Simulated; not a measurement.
# PaNa3F8, a composed functional: a self-consistent calculation at fixed positions

Program: an electronic-structure code (development build), plane waves with its own PAW datasets. The cell is disordered. It was generated, and needn't be a real material.

## Input

Lengths are in Å, energies in eV and positions fractional. Keys for the starting density, mixing and convergence are left out.

```yaml
crystal:
  lattice:
    - [5.185316, -0.759677, 0.580138]
    - [0.006284, 6.006161, 0.261852]
    - [1.62009, -0.169263, 5.478]
  atoms:
    - { symbol: Pa, position: [0.862407, 0.72964, 0.320791] }
    - { symbol: Na, position: [0.929564, 0.202722, 0.007212] }
    - { symbol: Na, position: [0.253536, 0.890202, 0.617759] }
    - { symbol: Na, position: [0.752009, 0.219662, 0.574494] }
    - { symbol: F, position: [0.178133, 0.433383, 0.625201] }
    - { symbol: F, position: [0.78693, 0.778206, 0.90381] }
    - { symbol: F, position: [0.157437, 0.575136, 0.897837] }
    - { symbol: F, position: [0.198568, 0.120482, 0.237234] }
    - { symbol: F, position: [0.470794, 0.205781, 0.318347] }
    - { symbol: F, position: [0.427228, 0.473696, 0.31636] }
    - { symbol: F, position: [0.677043, 0.505588, 0.023255] }
    - { symbol: F, position: [0.89618, 0.56064, 0.724727] }
kpoints:
  mp_grid: { grid: [4, 3, 4], shift: [0.5, 0.0, 0.5] }
magnetization:
  spin_polarized: false
scf:
  occupations: { method: fermi_dirac }
  lower_state_search: "off"
hamiltonian:
  pseudopotentials: { kind: paw }
  xc: { exchange: { b88: 0.68, slater: 0.32 }, correlation: pbe }
basis:
  ecutwfc: 420
```

## Result

- Free energy: -24360.1351 eV per cell, -2030.0113 eV per atom (its zero depends on the PAW datasets)
- Energy extrapolated to zero smearing: -24359.9270 eV per cell
- Valence electrons: 96
- k-points at the start of the run: 24
- Spin: not polarised

Electrons near each atom are the smooth valence density's integral over a sphere (radii in Å: Pa 1.40, Na 1.40, F 0.96). The spheres may overlap, only waves up to 11 Å⁻¹ are summed, and the values aren't ionic charges.

| Atom | Electrons |
|---|---|
| Pa 1 | 9.56 |
| Na 2 | 8.39 |
| Na 3 | 8.37 |
| Na 4 | 8.31 |
| F 5 | 6.71 |
| F 6 | 6.74 |
| F 7 | 6.69 |
| F 8 | 6.65 |
| F 9 | 6.74 |
| F 10 | 6.67 |
| F 11 | 6.74 |
| F 12 | 6.79 |

Long-wave Fourier components of the smooth valence density, as its integral over the cell times exp(-iG·r), in electrons:

| h k l | d, Å | Re | Im |
|---|---|---|---|
| 0 1 0 | 5.939 | -14.4 | -3.53 |
| 0 0 1 | 5.252 | -2.09 | -0.27 |
| 1 0 0 | 4.800 | 12.3 | 4.21 |
| 1 0 1 | 4.546 | 6.74 | 24.4 |
| 0 1 1 | 4.084 | -15.6 | -2.46 |
| 1 -1 0 | 4.053 | 2.62 | -10.8 |
| 0 1 -1 | 3.800 | 4.69 | 11.2 |
| 1 -1 1 | 3.766 | 0.09 | -16.2 |
| 1 1 0 | 3.478 | -3.04 | 2.29 |
| 1 1 1 | 3.471 | -0.29 | -10.1 |
| 1 0 -1 | 3.003 | 10.3 | -3.69 |
| 0 2 0 | 2.969 | -3.24 | -9.97 |
| 1 -1 -1 | 2.843 | 16.0 | 26.0 |
| 1 0 2 | 2.818 | -0.86 | 8.01 |

This state isn't known to be the ground state.
